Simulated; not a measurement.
# Bi6Te2Ca2, PBE: a self-consistent calculation at fixed positions

Program: an electronic-structure code (development build), plane waves with its own PAW datasets. The cell is a known structure type with other elements put in, then strained and with its atoms displaced. It was generated, and needn't be a real material.

## Input

Lengths are in Å, energies in eV and positions fractional. Keys for the starting density, mixing and convergence are left out.

```yaml
crystal:
  lattice:
    - [4.186904, -0.000623, 0.025481]
    - [2.094429, -6.593836, -0.007174]
    - [-0.059089, -0.029475, -9.762213]
  atoms:
    - { symbol: Bi, position: [0.57092, 0.738594, 0.96988] }
    - { symbol: Bi, position: [0.346912, 0.253513, 0.435951] }
    - { symbol: Bi, position: [0.40295, 0.230642, 0.030362] }
    - { symbol: Bi, position: [0.591309, 0.754974, 0.558944] }
    - { symbol: Bi, position: [0.916277, 0.147909, 0.719627] }
    - { symbol: Bi, position: [0.054273, 0.806762, 0.232143] }
    - { symbol: Te, position: [0.995454, 0.993712, 0.003823] }
    - { symbol: Te, position: [0.938132, 0.001027, 0.516648] }
    - { symbol: Ca, position: [0.268836, 0.49057, 0.733629] }
    - { symbol: Ca, position: [0.742904, 0.510755, 0.251474] }
kpoints:
  mp_grid: { grid: [5, 3, 2], shift: [0.5, 0.0, 0.5] }
magnetization:
  spin_polarized: false
scf:
  occupations: { method: cold, width: 0.0225 }
  lower_state_search: "off"
hamiltonian:
  pseudopotentials: { kind: paw }
  xc: pbe
basis:
  ecutwfc: 420
```

## Result

- Free energy: -91960.7604 eV per cell, -9196.0760 eV per atom (its zero depends on the PAW datasets)
- Energy extrapolated to zero smearing: -91960.7604 eV per cell
- Valence electrons: 142
- k-points at the start of the run: 15
- Spin: not polarised

Electrons near each atom are the smooth valence density's integral over a sphere (radii in Å: Bi 1.40, Te 1.40, Ca 1.40). The spheres may overlap, only waves up to 11 Å⁻¹ are summed, and the values aren't ionic charges.

| Atom | Electrons |
|---|---|
| Bi 1 | 13.08 |
| Bi 2 | 13.03 |
| Bi 3 | 13.10 |
| Bi 4 | 13.10 |
| Bi 5 | 13.39 |
| Bi 6 | 13.12 |
| Te 7 | 14.66 |
| Te 8 | 14.83 |
| Ca 9 | 8.52 |
| Ca 10 | 8.63 |

Long-wave Fourier components of the smooth valence density, as its integral over the cell times exp(-iG·r), in electrons:

| h k l | d, Å | Re | Im |
|---|---|---|---|
| 0 0 1 | 9.761 | -0.52 | 0.53 |
| 0 1 0 | 6.593 | 23.8 | 2.32 |
| 0 1 1 | 5.479 | 8.79 | 7.51 |
| 0 1 -1 | 5.449 | -7.67 | -0.15 |
| 0 0 2 | 4.881 | 25.7 | -11.0 |
| 1 1 0 | 3.991 | 13.6 | 4.54 |
| 1 0 0 | 3.990 | 7.29 | 2.14 |
| 0 1 2 | 3.934 | 33.1 | -6.61 |
| 0 1 -2 | 3.912 | 21.6 | 4.78 |
| 1 0 -1 | 3.711 | -1.09 | -2.03 |
| 1 1 -1 | 3.707 | -3.46 | -7.47 |
| 1 1 1 | 3.682 | 7.99 | 3.57 |
| 1 0 1 | 3.676 | -5.46 | -4.86 |
| 0 2 0 | 3.297 | -11.3 | -4.50 |

This state isn't known to be the ground state.
